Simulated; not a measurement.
# Y2Lu2S6, r2SCAN +U: a self-consistent calculation at fixed positions

Program: an electronic-structure code (development build), plane waves with its own PAW datasets. The cell is a known structure type with other elements put in, then strained and with its atoms displaced. It was generated, and needn't be a real material.

## Input

Lengths are in Å, energies in eV and positions fractional. Keys for the starting density, mixing and convergence are left out.

```yaml
crystal:
  lattice:
    - [3.839962, -0.012567, -0.039011]
    - [1.940369, -6.457103, 0.079065]
    - [0.096085, 0.149645, -9.29317]
  atoms:
    - { symbol: "Y", position: [0.734505, 0.513008, 0.757023] }
    - { symbol: "Y", position: [0.213786, 0.501887, 0.230789] }
    - { symbol: Lu, position: [0.987314, 0.99625, 0.99697] }
    - { symbol: Lu, position: [0.978995, 0.990123, 0.502671] }
    - { symbol: S, position: [0.354384, 0.281069, 0.93673] }
    - { symbol: S, position: [0.656679, 0.715966, 0.442] }
    - { symbol: S, position: [0.642047, 0.723572, 0.048559] }
    - { symbol: S, position: [0.375332, 0.278482, 0.563017] }
    - { symbol: S, position: [0.104397, 0.825657, 0.751909] }
    - { symbol: S, position: [0.904167, 0.175594, 0.248358] }
kpoints:
  mp_grid: { grid: [5, 3, 2], shift: [0.5, 0.5, 0.0] }
magnetization:
  spin_polarized: false
scf:
  occupations: { method: fermi_dirac }
  lower_state_search: "off"
hamiltonian:
  pseudopotentials: { kind: paw }
  xc: r2scan
  hubbard:
    projectors: all-electron-ortho-atomic
    sites: [{ species: "Y", l: d, u_eff: 6.87 }]
basis:
  ecutwfc: 500
```

## Result

- Free energy: -42656.5960 eV per cell, -4265.6596 eV per atom (its zero depends on the PAW datasets)
- Energy extrapolated to zero smearing: -42656.5960 eV per cell
- Valence electrons: 108
- k-points at the start of the run: 16
- Spin: not polarised

Electrons near each atom are the smooth valence density's integral over a sphere (radii in Å: Y 1.40, Lu 1.40, S 1.32). The spheres may overlap, only waves up to 11 Å⁻¹ are summed, and the values aren't ionic charges.

| Atom | Electrons |
|---|---|
| Y 1 | 8.47 |
| Y 2 | 8.44 |
| Lu 3 | 22.95 |
| Lu 4 | 22.89 |
| S 5 | 5.47 |
| S 6 | 5.47 |
| S 7 | 5.52 |
| S 8 | 5.44 |
| S 9 | 5.61 |
| S 10 | 5.52 |

Eigenvalues of the Hubbard occupation matrices (for one spin):

- Y 1 4d: 0.06 0.10 0.11 0.13 0.18
- Y 2 4d: 0.06 0.08 0.10 0.14 0.17

Long-wave Fourier components of the smooth valence density, as its integral over the cell times exp(-iG·r), in electrons:

| h k l | d, Å | Re | Im |
|---|---|---|---|
| 0 0 1 | 9.288 | 1.79 | 1.57 |
| 0 1 0 | 6.448 | 28.4 | 2.63 |
| 0 1 -1 | 5.377 | 1.39 | -1.30 |
| 0 1 1 | 5.221 | -3.54 | 0.03 |
| 0 0 2 | 4.644 | 31.2 | -0.59 |
| 0 1 -2 | 3.826 | 46.1 | 0.84 |
| 0 1 2 | 3.713 | 44.4 | 2.46 |
| 1 1 0 | 3.687 | 33.3 | 5.73 |
| 1 0 0 | 3.673 | 35.3 | 4.43 |
| 1 0 1 | 3.450 | -3.41 | -3.56 |
| 1 1 1 | 3.439 | 4.60 | 0.44 |
| 1 1 -1 | 3.414 | -4.64 | -3.64 |
| 1 0 -1 | 3.382 | 4.10 | -0.06 |
| 0 2 0 | 3.224 | 31.5 | 2.05 |

This state isn't known to be the ground state.
